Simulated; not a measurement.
# Te6Zr2, r2SCAN with spin-orbit coupling: a self-consistent calculation at fixed positions

Program: an electronic-structure code (development build), plane waves with its own PAW datasets. The cell matches entry 1559502 of the Crystallography Open Database, at 1.023 times its volume per atom.

## Input

Lengths are in Å, energies in eV and positions fractional. Keys for the starting density, mixing and convergence are left out.

```yaml
crystal:
  lattice:
    - [5.93952, 0.0, 0.0]
    - [0.0, 3.956187, 0.0]
    - [-1.404555, 0.0, 10.083299]
  atoms:
    - { symbol: Te, position: [0.76355, 0.25, 0.55515] }
    - { symbol: Te, position: [0.23645, 0.75, 0.44485] }
    - { symbol: Te, position: [0.43267, 0.25, 0.16749] }
    - { symbol: Te, position: [0.56733, 0.75, 0.83251] }
    - { symbol: Te, position: [0.90477, 0.25, 0.16096] }
    - { symbol: Te, position: [0.09523, 0.75, 0.83904] }
    - { symbol: Zr, position: [0.28825, 0.25, 0.66571] }
    - { symbol: Zr, position: [0.71175, 0.75, 0.33429] }
kpoints:
  mp_grid: { grid: [3, 5, 2], shift: [0.0, 0.5, 0.5] }
magnetization:
  noncollinear: true
  spin_orbit: true
scf:
  occupations: { method: fermi_dirac }
hamiltonian:
  pseudopotentials: { kind: paw_fr }
  xc: r2scan
basis:
  ecutwfc: 500
```

## Result

- Free energy: -50287.2435 eV per cell, -6285.9054 eV per atom (its zero depends on the PAW datasets)
- Energy extrapolated to zero smearing: -50287.2354 eV per cell
- Valence electrons: 120
- k-points at the start of the run: 9
- Spin: spinor wavefunctions, with every site's spin moment under 0.01 μB

Electrons near each atom are the smooth valence density's integral over a sphere (radii in Å: Te 1.40, Zr 1.40). The spheres may overlap, only waves up to 11 Å⁻¹ are summed, and the values aren't ionic charges.

| Atom | Electrons |
|---|---|
| Te 1 | 14.18 |
| Te 2 | 14.18 |
| Te 3 | 14.14 |
| Te 4 | 14.14 |
| Te 5 | 14.12 |
| Te 6 | 14.12 |
| Zr 7 | 9.88 |
| Zr 8 | 9.88 |

Long-wave Fourier components of the smooth valence density, as its integral over the cell times exp(-iG·r), in electrons:

| h k l | d, Å | Re | Im |
|---|---|---|---|
| 0 0 1 | 10.083 | -8.66 | 0.00 |
| 1 0 0 | 5.883 | -4.60 | 0.00 |
| 1 0 -1 | 5.417 | -10.0 | 0.00 |
| 0 0 2 | 5.042 | -13.1 | 0.00 |
| 1 0 1 | 4.801 | 8.80 | 0.00 |
| 1 0 -2 | 4.119 | 0.50 | 0.00 |
| 0 1 1 | 3.683 | -17.6 | 0.00 |
| 0 1 -1 | 3.683 | 17.6 | 0.00 |
| 1 0 2 | 3.591 | 10.6 | 0.00 |
| 0 0 3 | 3.361 | -38.1 | 0.00 |
| 1 1 0 | 3.283 | 10.9 | 0.00 |
| 1 -1 0 | 3.283 | -10.9 | 0.00 |
| 1 1 -1 | 3.195 | -10.4 | 0.00 |
| 1 -1 -1 | 3.195 | 10.4 | 0.00 |

This state isn't known to be the ground state.
